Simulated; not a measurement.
# P2K6, PBE: a self-consistent calculation at fixed positions

Program: an electronic-structure code (development build), plane waves with its own PAW datasets. The cell is disordered. It was generated, and needn't be a real material.

## Input

Lengths are in Å, energies in eV and positions fractional. Keys for the starting density, mixing and convergence are left out.

```yaml
crystal:
  lattice:
    - [6.437098, -1.137001, 0.156368]
    - [0.146929, 7.471476, -0.050699]
    - [-0.263713, -0.058716, 6.483147]
  atoms:
    - { symbol: P, position: [0.85645, 0.43637, 0.085128] }
    - { symbol: P, position: [0.64724, 0.297813, 0.381673] }
    - { symbol: K, position: [0.646775, 0.606563, 0.701454] }
    - { symbol: K, position: [0.658242, 0.095176, 0.821745] }
    - { symbol: K, position: [0.13473, 0.865644, 0.871783] }
    - { symbol: K, position: [0.354826, 0.530954, 0.176462] }
    - { symbol: K, position: [0.11293, 0.394819, 0.664666] }
    - { symbol: K, position: [0.829032, 0.945387, 0.320691] }
kpoints:
  mp_grid: { grid: [3, 3, 3], shift: [0.5, 0.5, 0.0] }
magnetization:
  spin_polarized: false
scf:
  occupations: { method: fermi_dirac }
  lower_state_search: "off"
hamiltonian:
  pseudopotentials: { kind: paw }
  xc: pbe
basis:
  ecutwfc: 420
```

## Result

- Free energy: -10737.4406 eV per cell, -1342.1801 eV per atom (its zero depends on the PAW datasets)
- Energy extrapolated to zero smearing: -10737.3889 eV per cell
- Valence electrons: 64
- k-points at the start of the run: 14
- Spin: not polarised

Electrons near each atom are the smooth valence density's integral over a sphere (radii in Å: P 1.39, K 1.40). The spheres may overlap, only waves up to 11 Å⁻¹ are summed, and the values aren't ionic charges.

| Atom | Electrons |
|---|---|
| P 1 | 4.21 |
| P 2 | 4.24 |
| K 3 | 7.89 |
| K 4 | 7.87 |
| K 5 | 7.84 |
| K 6 | 7.86 |
| K 7 | 7.84 |
| K 8 | 7.85 |

Long-wave Fourier components of the smooth valence density, as its integral over the cell times exp(-iG·r), in electrons:

| h k l | d, Å | Re | Im |
|---|---|---|---|
| 0 1 0 | 7.382 | -6.40 | -0.33 |
| 0 0 1 | 6.487 | 3.02 | 7.36 |
| 1 0 0 | 6.459 | 1.08 | 9.21 |
| 1 -1 0 | 5.284 | 0.80 | 6.98 |
| 0 1 -1 | 4.920 | 2.52 | 2.53 |
| 0 1 1 | 4.827 | 1.58 | 4.87 |
| 1 0 -1 | 4.617 | -0.47 | -6.47 |
| 1 0 1 | 4.538 | 1.13 | -3.37 |
| 1 1 0 | 4.526 | 8.27 | 9.04 |
| 1 -1 -1 | 4.098 | -10.8 | 0.70 |
| 1 -1 1 | 4.096 | -1.04 | -9.89 |
| 1 1 -1 | 3.754 | -2.25 | 7.27 |
| 0 2 0 | 3.691 | 13.9 | 5.10 |
| 1 1 1 | 3.671 | 14.5 | -6.10 |

This state isn't known to be the ground state.
